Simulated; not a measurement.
# Be5Se5, a composed functional: a self-consistent calculation at fixed positions

Program: an electronic-structure code (development build), plane waves with its own PAW datasets. The cell is a slab in vacuum. It was generated, and needn't be a real material.

## Input

Lengths are in Å, energies in eV and positions fractional. Keys for the starting density, mixing and convergence are left out.

```yaml
crystal:
  lattice:
    - [3.786764, 0.0, 0.0]
    - [1.875561, 3.119577, 0.0]
    - [0.0, 0.0, 21.753459]
  atoms:
    - { symbol: Be, position: [0.162394, 0.069817, 0.046831] }
    - { symbol: Be, position: [0.503464, 0.411357, 0.184549] }
    - { symbol: Be, position: [0.68747, 0.838406, 0.327558] }
    - { symbol: Be, position: [0.031574, 0.169514, 0.437284] }
    - { symbol: Be, position: [0.452758, 0.574161, 0.573137] }
    - { symbol: Se, position: [0.514822, 0.510516, 0.078739] }
    - { symbol: Se, position: [0.918765, 0.729555, 0.22779] }
    - { symbol: Se, position: [0.13614, 0.152769, 0.35608] }
    - { symbol: Se, position: [0.470863, 0.588138, 0.494741] }
    - { symbol: Se, position: [0.778252, 0.863678, 0.622737] }
kpoints:
  mp_grid: { grid: [6, 6, 1], shift: [0.5, 0.5, 0.0] }
magnetization:
  spin_polarized: false
scf:
  occupations: { method: fermi_dirac }
  lower_state_search: "off"
hamiltonian:
  pseudopotentials: { kind: paw }
  xc: { exchange: r2scan, correlation: pbe }
basis:
  ecutwfc: 500
```

## Result

- Free energy: -27856.5624 eV per cell, -2785.6562 eV per atom (its zero depends on the PAW datasets)
- Energy extrapolated to zero smearing: -27856.4977 eV per cell
- Valence electrons: 90
- k-points at the start of the run: 18
- Spin: not polarised

Electrons near each atom are the smooth valence density's integral over a sphere (radii in Å: Be 1.31, Se 1.40). The spheres may overlap, only waves up to 11 Å⁻¹ are summed, and the values aren't ionic charges.

| Atom | Electrons |
|---|---|
| Be 1 | 2.06 |
| Be 2 | 1.83 |
| Be 3 | 2.29 |
| Be 4 | 2.55 |
| Be 5 | 2.94 |
| Se 6 | 15.35 |
| Se 7 | 15.27 |
| Se 8 | 15.63 |
| Se 9 | 15.46 |
| Se 10 | 14.97 |

Long-wave Fourier components of the smooth valence density, as its integral over the cell times exp(-iG·r), in electrons:

| h k l | d, Å | Re | Im |
|---|---|---|---|
| 0 0 1 | 21.753 | -22.7 | -29.0 |
| 0 0 2 | 10.877 | 7.41 | -17.7 |
| 0 0 3 | 7.251 | 4.07 | 1.68 |
| 0 0 4 | 5.438 | -6.56 | -11.8 |
| 0 0 5 | 4.351 | -1.09 | -16.1 |
| 0 0 6 | 3.626 | -1.49 | -6.75 |
| 1 0 0 | 3.245 | -3.68 | 6.94 |
| 1 1 0 | 3.229 | 5.97 | 0.11 |
| 1 0 1 | 3.210 | -11.6 | -7.77 |
| 1 0 -1 | 3.210 | 4.96 | 9.18 |
| 1 1 1 | 3.194 | -1.83 | 2.97 |
| 1 1 -1 | 3.194 | 11.8 | 6.02 |
| 0 1 0 | 3.120 | -8.32 | 16.9 |
| 1 0 2 | 3.110 | -6.44 | 6.70 |

This state isn't known to be the ground state.
